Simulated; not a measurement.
# W2S4As4Se6, PBE: a self-consistent calculation at fixed positions

Program: an electronic-structure code (development build), plane waves with its own PAW datasets. The cell is a stack of two films. It was generated, and needn't be a real material.

## Input

Lengths are in Å, energies in eV and positions fractional. Keys for the starting density, mixing and convergence are left out.

```yaml
crystal:
  lattice:
    - [11.953995, -0.052946, 0.003613]
    - [0.490658, 3.403504, 0.016022]
    - [0.002752, 0.042509, 9.163236]
  atoms:
    - { symbol: W, position: [0.354519, 0.569958, 0.023542] }
    - { symbol: W, position: [0.90282, 0.19578, 0.28702] }
    - { symbol: S, position: [0.757961, 0.966576, 0.240711] }
    - { symbol: S, position: [0.258035, 0.142627, 0.163551] }
    - { symbol: S, position: [0.012369, 0.741356, 0.143538] }
    - { symbol: S, position: [0.498425, 0.987493, 0.095144] }
    - { symbol: As, position: [0.856962, 0.789627, 0.796361] }
    - { symbol: As, position: [0.301242, 0.669996, 0.453521] }
    - { symbol: As, position: [0.713457, 0.462171, 0.487778] }
    - { symbol: As, position: [0.457478, 0.030994, 0.774343] }
    - { symbol: Se, position: [0.862321, 0.77245, 0.548284] }
    - { symbol: Se, position: [0.31281, 0.551319, 0.75174] }
    - { symbol: Se, position: [0.670002, 0.442616, 0.750017] }
    - { symbol: Se, position: [0.492027, 0.060247, 0.472087] }
    - { symbol: Se, position: [0.139664, 0.20963, 0.451754] }
    - { symbol: Se, position: [0.01892, 0.230742, 0.810223] }
kpoints:
  mp_grid: { grid: [2, 5, 2], shift: [0.0, 0.0, 0.5] }
magnetization:
  spin_polarized: false
scf:
  occupations: { method: fermi_dirac }
  lower_state_search: "off"
hamiltonian:
  pseudopotentials: { kind: paw }
  xc: pbe
basis:
  ecutwfc: 420
```

## Result

- Free energy: -76612.2262 eV per cell, -4788.2641 eV per atom (its zero depends on the PAW datasets)
- Energy extrapolated to zero smearing: -76612.0759 eV per cell
- Valence electrons: 208
- k-points at the start of the run: 10
- Spin: not polarised

Electrons near each atom are the smooth valence density's integral over a sphere (radii in Å: W 1.40, S 1.32, As 1.40, Se 1.40). The spheres may overlap, only waves up to 11 Å⁻¹ are summed, and the values aren't ionic charges.

| Atom | Electrons |
|---|---|
| W 1 | 12.35 |
| W 2 | 12.57 |
| S 3 | 5.61 |
| S 4 | 5.32 |
| S 5 | 5.23 |
| S 6 | 5.22 |
| As 7 | 14.02 |
| As 8 | 13.77 |
| As 9 | 14.05 |
| As 10 | 13.92 |
| Se 11 | 15.29 |
| Se 12 | 15.18 |
| Se 13 | 14.96 |
| Se 14 | 14.79 |
| Se 15 | 14.87 |
| Se 16 | 14.84 |

Long-wave Fourier components of the smooth valence density, as its integral over the cell times exp(-iG·r), in electrons:

| h k l | d, Å | Re | Im |
|---|---|---|---|
| 1 0 0 | 11.839 | -3.63 | 0.99 |
| 0 0 1 | 9.163 | -38.8 | 32.3 |
| 1 0 -1 | 7.249 | 6.89 | -2.35 |
| 1 0 1 | 7.244 | -9.68 | -21.9 |
| 2 0 0 | 5.920 | -7.33 | 40.0 |
| 2 0 -1 | 4.974 | 25.4 | 4.28 |
| 2 0 1 | 4.971 | 10.4 | 12.3 |
| 0 0 2 | 4.582 | -6.37 | 22.4 |
| 1 0 -2 | 4.274 | -18.0 | -24.0 |
| 1 0 2 | 4.272 | -8.31 | -8.76 |
| 3 0 0 | 3.946 | 6.25 | -3.29 |
| 3 0 -1 | 3.626 | 16.9 | -17.7 |
| 2 0 -2 | 3.624 | -12.3 | -14.3 |
| 3 0 1 | 3.624 | 31.3 | 14.4 |

This state isn't known to be the ground state.
